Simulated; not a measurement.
# O4Yb2H2, r2SCAN: a self-consistent calculation at fixed positions

Program: an electronic-structure code (development build), plane waves with its own PAW datasets. The cell is strained, with displaced atoms. It was generated, and needn't be a real material.

## Input

Lengths are in Å, energies in eV and positions fractional. Keys for the starting density, mixing and convergence are left out.

```yaml
crystal:
  lattice:
    - [6.076114, 0.169579, 0.085548]
    - [0.103423, 3.554955, 0.077836]
    - [-1.402122, 0.046849, 4.004004]
  atoms:
    - { symbol: O, position: [0.574745, 0.693076, 0.748746] }
    - { symbol: O, position: [0.421286, 0.260693, 0.228139] }
    - { symbol: Yb, position: [0.189991, 0.751939, 0.342376] }
    - { symbol: Yb, position: [0.825116, 0.251498, 0.66127] }
    - { symbol: O, position: [0.042562, 0.777688, 0.760224] }
    - { symbol: O, position: [0.931799, 0.229594, 0.221564] }
    - { symbol: H, position: [0.572731, 0.764, 0.984816] }
    - { symbol: H, position: [0.408537, 0.237763, 0.99796] }
kpoints:
  mp_grid: { grid: [3, 5, 5], shift: [0.0, 0.0, 0.5] }
magnetization:
  spin_polarized: false
scf:
  occupations: { method: fermi_dirac }
  lower_state_search: standard
hamiltonian:
  pseudopotentials: { kind: paw }
  xc: r2scan
basis:
  ecutwfc: 500
```

## Result

- Free energy: -29926.4723 eV per cell, -3740.8090 eV per atom (its zero depends on the PAW datasets)
- Energy extrapolated to zero smearing: -29926.2562 eV per cell
- Valence electrons: 74
- k-points at the start of the run: 38
- Spin: not polarised

Electrons near each atom are the smooth valence density's integral over a sphere (radii in Å: O 0.95, Yb 1.40, H 0.66). The spheres may overlap, only waves up to 11 Å⁻¹ are summed, and the values aren't ionic charges.

| Atom | Electrons |
|---|---|
| O 1 | 5.81 |
| O 2 | 5.87 |
| Yb 3 | 22.07 |
| Yb 4 | 22.25 |
| O 5 | 5.78 |
| O 6 | 5.74 |
| H 7 | 0.88 |
| H 8 | 1.08 |

Long-wave Fourier components of the smooth valence density, as the integral over the cell of the density times exp(-iG·r), in electrons:

| h k l | d, Å | Re | Im |
|---|---|---|---|
| 1 0 0 | 5.753 | 16.6 | -0.14 |
| 0 0 1 | 4.021 | -17.0 | 0.39 |
| 1 0 -1 | 3.937 | 21.2 | -1.05 |
| 0 1 0 | 3.548 | -0.44 | -0.32 |
| 1 1 0 | 3.116 | 32.0 | -1.92 |
| 1 -1 0 | 2.933 | -25.1 | 0.13 |
| 1 0 1 | 2.891 | -33.2 | 1.93 |
| 2 0 0 | 2.876 | -8.63 | 3.29 |
| 2 0 -1 | 2.799 | 19.7 | -2.73 |
| 0 1 1 | 2.718 | 9.32 | -2.73 |
| 1 1 -1 | 2.642 | -26.2 | 0.49 |
| 1 -1 -1 | 2.629 | 24.0 | -2.41 |
| 0 1 -1 | 2.606 | -8.90 | -0.14 |
| 1 1 1 | 2.316 | -3.57 | 1.17 |

This state isn't known to be the ground state.
